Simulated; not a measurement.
# Ba2Re2O6B2, BLYP: a self-consistent calculation at fixed positions

Program: an electronic-structure code (development build), plane waves with its own PAW datasets. The cell is a known structure type with other elements put in, at an estimated volume. It was generated, and needn't be a real material.

## Input

Lengths are in Å, energies in eV and positions fractional. Keys for the starting density, mixing and convergence are left out.

```yaml
crystal:
  lattice:
    - [4.6964729, 2.72966209, 0.0]
    - [4.6964729, -2.72966209, 0.0]
    - [0.9339207, 0.0, -5.99812489]
  atoms:
    - { symbol: Ba, position: [0.6666, 0.6666, 0.2564] }
    - { symbol: Ba, position: [0.3334, 0.3334, 0.7436] }
    - { symbol: Re, position: [0.0, 0.0, 0.0] }
    - { symbol: Re, position: [0.0, 0.0, 0.5] }
    - { symbol: O, position: [0.7977, 0.7977, 0.822] }
    - { symbol: O, position: [0.2023, 0.2023, 0.178] }
    - { symbol: O, position: [0.8153, 0.3893, 0.709] }
    - { symbol: O, position: [0.6107, 0.1847, 0.291] }
    - { symbol: O, position: [0.1847, 0.6107, 0.291] }
    - { symbol: O, position: [0.3893, 0.8153, 0.709] }
    - { symbol: B, position: [0.668, 0.668, 0.743] }
    - { symbol: B, position: [0.332, 0.332, 0.257] }
kpoints:
  mp_grid: { grid: [4, 4, 3], shift: [0.0, 0.0, 0.0] }
magnetization:
  spin_polarized: false
scf:
  occupations: { method: gaussian, width: 0.0213 }
  lower_state_search: "off"
hamiltonian:
  pseudopotentials: { kind: paw }
  xc: blyp
basis:
  ecutwfc: 420
```

## Result

- Free energy: -37450.8455 eV per cell, -3120.9038 eV per atom (its zero depends on the PAW datasets)
- Energy extrapolated to zero smearing: -37450.8448 eV per cell
- Valence electrons: 92
- k-points at the start of the run: 17
- Spin: not polarised

Electrons near each atom are the smooth valence density's integral over a sphere (radii in Å: Ba 1.40, Re 1.40, O 0.95, B 1.15). The spheres may overlap, only waves up to 11 Å⁻¹ are summed, and the values aren't ionic charges.

| Atom | Electrons |
|---|---|
| Ba 1 | 7.50 |
| Ba 2 | 7.50 |
| Re 3 | 13.35 |
| Re 4 | 13.40 |
| O 5 | 5.87 |
| O 6 | 5.87 |
| O 7 | 5.90 |
| O 8 | 5.90 |
| O 9 | 5.90 |
| O 10 | 5.90 |
| B 11 | 5.65 |
| B 12 | 5.65 |

Long-wave Fourier components of the smooth valence density, as its integral over the cell times exp(-iG·r), in electrons:

| h k l | d, Å | Re | Im |
|---|---|---|---|
| 0 0 1 | 5.998 | -1.61 | 0.00 |
| 0 1 0 | 4.706 | 14.1 | 0.00 |
| 1 0 0 | 4.706 | 14.1 | 0.00 |
| 1 1 0 | 4.641 | 11.9 | 0.00 |
| 1 1 1 | 3.978 | 2.74 | 0.00 |
| 0 1 1 | 3.851 | -3.01 | 0.00 |
| 1 0 1 | 3.851 | -3.01 | 0.00 |
| 0 1 -1 | 3.570 | 8.27 | 0.00 |
| 1 0 -1 | 3.570 | 8.27 | 0.00 |
| 1 1 -1 | 3.424 | -12.6 | 0.00 |
| 0 0 2 | 2.999 | -13.9 | 0.00 |
| 1 -1 0 | 2.730 | 15.7 | 0.00 |
| 1 1 2 | 2.716 | 7.61 | 0.00 |
| 1 2 0 | 2.692 | 16.8 | 0.00 |

This state isn't known to be the ground state.
